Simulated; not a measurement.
# B2Fe2Ho, PBE: a self-consistent calculation at fixed positions

Program: an electronic-structure code (development build), plane waves with its own PAW datasets. The cell is strained, with displaced atoms. It was generated, and needn't be a real material.

## Input

Lengths are in Å, energies in eV and positions fractional. Keys for the starting density, mixing and convergence are left out.

```yaml
crystal:
  lattice:
    - [0.019741, 3.477486, 0.021957]
    - [3.529171, 0.019741, -0.004956]
    - [1.781078, 1.719276, -4.690542]
  atoms:
    - { symbol: B, position: [0.341918, 0.398124, 0.232232] }
    - { symbol: B, position: [0.673229, 0.62466, 0.733307] }
    - { symbol: Fe, position: [0.78309, 0.237715, 0.50205] }
    - { symbol: Fe, position: [0.238455, 0.839977, 0.485305] }
    - { symbol: Ho, position: [0.018664, 0.002653, 0.95293] }
kpoints:
  mp_grid: { grid: [6, 5, 4], shift: [0.5, 0.5, 0.0] }
magnetization:
  spin_polarized: false
scf:
  occupations: { method: fermi_dirac, width: 0.0525 }
  lower_state_search: "off"
hamiltonian:
  pseudopotentials: { kind: paw }
  xc: pbe
basis:
  ecutwfc: 420
```

## Result

- Free energy: -20589.9010 eV per cell, -4117.9802 eV per atom (its zero depends on the PAW datasets)
- Energy extrapolated to zero smearing: -20589.7708 eV per cell
- Valence electrons: 59
- k-points at the start of the run: 60
- Spin: not polarised

Electrons near each atom are the smooth valence density's integral over a sphere (radii in Å: B 1.15, Fe 1.40, Ho 1.40). The spheres may overlap, only waves up to 11 Å⁻¹ are summed, and the values aren't ionic charges.

| Atom | Electrons |
|---|---|
| B 1 | 2.95 |
| B 2 | 3.02 |
| Fe 3 | 16.66 |
| Fe 4 | 16.67 |
| Ho 5 | 19.22 |

Long-wave Fourier components of the smooth valence density, as its integral over the cell times exp(-iG·r), in electrons:

| h k l | d, Å | Re | Im |
|---|---|---|---|
| 0 0 1 | 4.699 | -11.2 | 3.93 |
| 0 1 1 | 3.307 | 5.52 | 5.23 |
| 0 1 0 | 3.301 | 19.5 | -1.91 |
| 1 0 0 | 3.275 | 16.1 | -1.83 |
| 1 0 1 | 3.248 | 6.75 | 2.51 |
| 1 1 1 | 2.491 | -5.87 | 7.32 |
| 1 -1 0 | 2.463 | -4.36 | -4.32 |
| 0 0 2 | 2.349 | 26.6 | 7.32 |
| 0 1 2 | 2.346 | 14.7 | 5.53 |
| 1 0 -1 | 2.342 | 9.88 | -4.47 |
| 0 1 -1 | 2.339 | 4.84 | -1.58 |
| 1 0 2 | 2.313 | 15.2 | 5.17 |
| 1 1 0 | 2.207 | 27.2 | -6.91 |
| 1 1 2 | 2.195 | 27.3 | 0.37 |

This state isn't known to be the ground state.
